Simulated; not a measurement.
# CsAuF6, a composed functional: a self-consistent calculation at fixed positions

Program: an electronic-structure code (development build), plane waves with its own PAW datasets. The cell is a known structure type with other elements put in, then strained and with its atoms displaced. It was generated, and needn't be a real material.

## Input

Lengths are in Å, energies in eV and positions fractional. Keys for the starting density, mixing and convergence are left out.

```yaml
crystal:
  lattice:
    - [3.735466, 2.247437, 2.393443]
    - [-3.871121, 2.326261, 2.532006]
    - [0.000437, -4.726471, 2.598303]
  atoms:
    - { symbol: Cs, position: [0.50797, 0.499978, 0.518322] }
    - { symbol: Au, position: [0.025123, 0.946172, 7.8e-05] }
    - { symbol: F, position: [0.293869, 0.246291, 0.985982] }
    - { symbol: F, position: [0.96145, 0.256068, 0.292663] }
    - { symbol: F, position: [0.258336, 0.920319, 0.251407] }
    - { symbol: F, position: [0.002364, 0.696477, 0.687039] }
    - { symbol: F, position: [0.733679, 0.769275, 0.038367] }
    - { symbol: F, position: [0.760699, 0.013497, 0.729374] }
kpoints:
  mp_grid: { grid: [2, 2, 2], shift: [0, 0, 0] }
magnetization:
  spin_polarized: false
scf:
  occupations: { method: fermi_dirac }
hamiltonian:
  pseudopotentials: { kind: paw }
  xc:
    exchange: pbe
    correlation: pbe
    exx: { coeff: 0.201, omega: 0.318 }
basis:
  ecutwfc: 420
```

## Result

The hybrid ran on the mesh above. Its free energy and density were then corrected to a 4×4×4 mesh, by adding the change that a PBE run showed between the two meshes.

- Free energy: -23665.9803 eV per cell, -2958.2475 eV per atom (its zero depends on the PAW datasets)
- Valence electrons: 70
- k-points at the start of the run: 8
- Spin: not polarised

Electrons near each atom are the smooth valence density's integral over a sphere (radii in Å: Cs 1.40, Au 1.40, F 0.96). The spheres may overlap, only waves up to 11 Å⁻¹ are summed, and the values aren't ionic charges.

| Atom | Electrons |
|---|---|
| Cs 1 | 6.75 |
| Au 2 | 19.74 |
| F 3 | 6.72 |
| F 4 | 6.60 |
| F 5 | 6.97 |
| F 6 | 6.70 |
| F 7 | 6.95 |
| F 8 | 6.75 |

Long-wave Fourier components of the smooth valence density, as its integral over the cell times exp(-iG·r), in electrons:

| h k l | d, Å | Re | Im |
|---|---|---|---|
| 0 0 1 | 5.231 | 17.1 | -0.58 |
| 0 1 0 | 5.052 | 19.2 | 7.01 |
| 1 0 0 | 4.848 | 19.4 | -0.41 |
| 0 1 -1 | 4.019 | 24.3 | 5.34 |
| 1 0 -1 | 3.943 | 20.5 | -3.53 |
| 1 -1 0 | 3.801 | 20.8 | -5.87 |
| 0 1 1 | 3.342 | 10.6 | 1.86 |
| 1 0 1 | 3.264 | 1.54 | -2.87 |
| 1 1 0 | 3.258 | 6.89 | 3.89 |
| 1 1 -1 | 3.128 | 18.3 | 5.55 |
| 1 -1 -1 | 3.089 | 18.5 | -8.03 |
| 1 -1 1 | 3.061 | 18.7 | -3.83 |
| 0 0 2 | 2.616 | 3.65 | -4.15 |
| 0 2 0 | 2.526 | -1.58 | 7.57 |

This state isn't known to be the ground state.
